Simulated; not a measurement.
# Hg3Sr3O6, r2SCAN: a self-consistent calculation at fixed positions

Program: an electronic-structure code (development build), plane waves with its own PAW datasets. The cell is a known structure type with other elements put in, at an estimated volume, with no exact symmetry. It was generated, and needn't be a real material.

## Input

Lengths are in Å, energies in eV and positions fractional. Keys for the starting density, mixing and convergence are left out.

```yaml
crystal:
  lattice:
    - [3.85473103, 0.0031541, -0.02348435]
    - [-1.9246337, 3.38451419, 0.01087095]
    - [-0.11634691, -0.00498503, 19.30054296]
  atoms:
    - { symbol: Hg, position: [0.396769, 0.993823, 0.681311] }
    - { symbol: Hg, position: [0.007738, 0.448794, 0.319313] }
    - { symbol: Hg, position: [0.522353, 0.611827, 0.002744] }
    - { symbol: Sr, position: [0.362434, 0.007911, 0.161491] }
    - { symbol: Sr, position: [0.070411, 0.388804, 0.843058] }
    - { symbol: Sr, position: [0.65446, 0.667357, 0.506652] }
    - { symbol: O, position: [0.679435, 0.621626, 0.095295] }
    - { symbol: O, position: [0.39718, 0.036889, 0.773752] }
    - { symbol: O, position: [0.032744, 0.399823, 0.437007] }
    - { symbol: O, position: [0.634588, 0.687295, 0.894936] }
    - { symbol: O, position: [0.978925, 0.411572, 0.231508] }
    - { symbol: O, position: [0.385131, 0.966016, 0.579821] }
kpoints:
  mp_grid: { grid: [5, 5, 1], shift: [0.0, 0.5, 0.5] }
magnetization:
  spin_polarized: false
scf:
  occupations: { method: gaussian, width: 0.0293 }
  lower_state_search: "off"
hamiltonian:
  pseudopotentials: { kind: paw }
  xc: r2scan
basis:
  ecutwfc: 500
```

## Result

- Free energy: -55562.6455 eV per cell, -4630.2205 eV per atom (its zero depends on the PAW datasets)
- Energy extrapolated to zero smearing: -55562.6455 eV per cell
- Valence electrons: 126
- k-points at the start of the run: 13
- Spin: not polarised

Electrons near each atom are the smooth valence density's integral over a sphere (radii in Å: Hg 1.40, Sr 1.40, O 0.95). The spheres may overlap, only waves up to 11 Å⁻¹ are summed, and the values aren't ionic charges.

| Atom | Electrons |
|---|---|
| Hg 1 | 19.17 |
| Hg 2 | 19.20 |
| Hg 3 | 18.85 |
| Sr 4 | 8.06 |
| Sr 5 | 8.19 |
| Sr 6 | 8.04 |
| O 7 | 5.72 |
| O 8 | 5.80 |
| O 9 | 5.53 |
| O 10 | 5.64 |
| O 11 | 5.93 |
| O 12 | 5.66 |

Long-wave Fourier components of the smooth valence density, as the integral over the cell of the density times exp(-iG·r), in electrons:

| h k l | d, Å | Re | Im |
|---|---|---|---|
| 0 0 1 | 19.299 | 4.32 | 0.86 |
| 0 0 2 | 9.650 | -4.51 | -1.20 |
| 0 0 3 | 6.433 | 17.2 | 0.80 |
| 0 0 4 | 4.825 | 6.77 | -2.91 |
| 0 0 5 | 3.860 | -9.57 | -3.85 |
| 0 1 0 | 3.386 | -15.1 | 8.32 |
| 1 0 0 | 3.352 | -15.6 | -7.32 |
| 1 -1 0 | 3.348 | -18.4 | 4.74 |
| 0 1 -1 | 3.335 | -6.46 | -18.2 |
| 0 1 1 | 3.335 | -17.7 | 40.8 |
| 1 0 -1 | 3.309 | -26.1 | 35.5 |
| 1 -1 -1 | 3.304 | 15.9 | 3.59 |
| 1 0 1 | 3.297 | -6.09 | -20.1 |
| 1 -1 1 | 3.293 | 36.3 | 9.61 |

This state isn't known to be the ground state.
